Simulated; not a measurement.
# BiBaF6, PBE: a self-consistent calculation at fixed positions

Program: an electronic-structure code (development build), plane waves with its own PAW datasets. The cell is a known structure type with other elements put in, then strained and with its atoms displaced. It was generated, and needn't be a real material.

## Input

Lengths are in Å, energies in eV and positions fractional. Keys for the starting density, mixing and convergence are left out.

```yaml
crystal:
  lattice:
    - [5.629247, -0.007038, 0.00083]
    - [-2.820718, 4.867003, -0.02096]
    - [0.00483, -3.264244, 5.201596]
  atoms:
    - { symbol: Bi, position: [0.002673, 0.015039, 0.022594] }
    - { symbol: Ba, position: [0.50196, 0.012737, 0.525021] }
    - { symbol: F, position: [0.419329, 0.244048, 0.22297] }
    - { symbol: F, position: [0.990678, 0.409795, 0.227567] }
    - { symbol: F, position: [0.78341, 0.817632, 0.251073] }
    - { symbol: F, position: [0.566039, 0.739468, 0.724203] }
    - { symbol: F, position: [0.996311, 0.604666, 0.779539] }
    - { symbol: F, position: [0.200514, 0.155241, 0.750159] }
kpoints:
  mp_grid: { grid: [4, 5, 4], shift: [0.0, 0.0, 0.0] }
magnetization:
  spin_polarized: false
scf:
  occupations: { method: tetrahedron }
  lower_state_search: "off"
hamiltonian:
  pseudopotentials: { kind: paw }
  xc: pbe
basis:
  ecutwfc: 420
```

## Result

- Free energy: -23200.5730 eV per cell, -2900.0716 eV per atom (its zero depends on the PAW datasets)
- Valence electrons: 67
- k-points at the start of the run: 42
- Spin: not polarised

Electrons near each atom are the smooth valence density's integral over a sphere (radii in Å: Bi 1.40, Ba 1.40, F 0.96). The spheres may overlap, only waves up to 11 Å⁻¹ are summed, and the values aren't ionic charges.

| Atom | Electrons |
|---|---|
| Bi 1 | 12.90 |
| Ba 2 | 7.37 |
| F 3 | 6.69 |
| F 4 | 6.70 |
| F 5 | 6.67 |
| F 6 | 6.65 |
| F 7 | 6.69 |
| F 8 | 6.69 |

Long-wave Fourier components of the smooth valence density, as its integral over the cell times exp(-iG·r), in electrons:

| h k l | d, Å | Re | Im |
|---|---|---|---|
| 0 0 1 | 5.188 | 6.91 | -0.53 |
| 0 1 -1 | 4.653 | 11.9 | -2.54 |
| 1 -1 0 | 4.648 | 12.5 | -0.93 |
| 1 0 0 | 4.640 | 9.35 | 0.08 |
| 1 -1 1 | 4.141 | 12.7 | -2.65 |
| 1 0 -1 | 4.134 | 10.4 | 0.83 |
| 0 1 0 | 4.109 | 11.0 | -0.34 |
| 0 1 -2 | 3.051 | 16.8 | 1.74 |
| 1 -1 -1 | 3.035 | 10.5 | 0.08 |
| 1 0 1 | 3.033 | 19.1 | -2.38 |
| 2 -1 0 | 2.815 | -6.86 | -0.85 |
| 1 -2 1 | 2.813 | -1.36 | 0.71 |
| 1 1 -1 | 2.807 | -1.73 | 0.15 |
| 1 -1 2 | 2.629 | -0.54 | -1.48 |

This state isn't known to be the ground state.
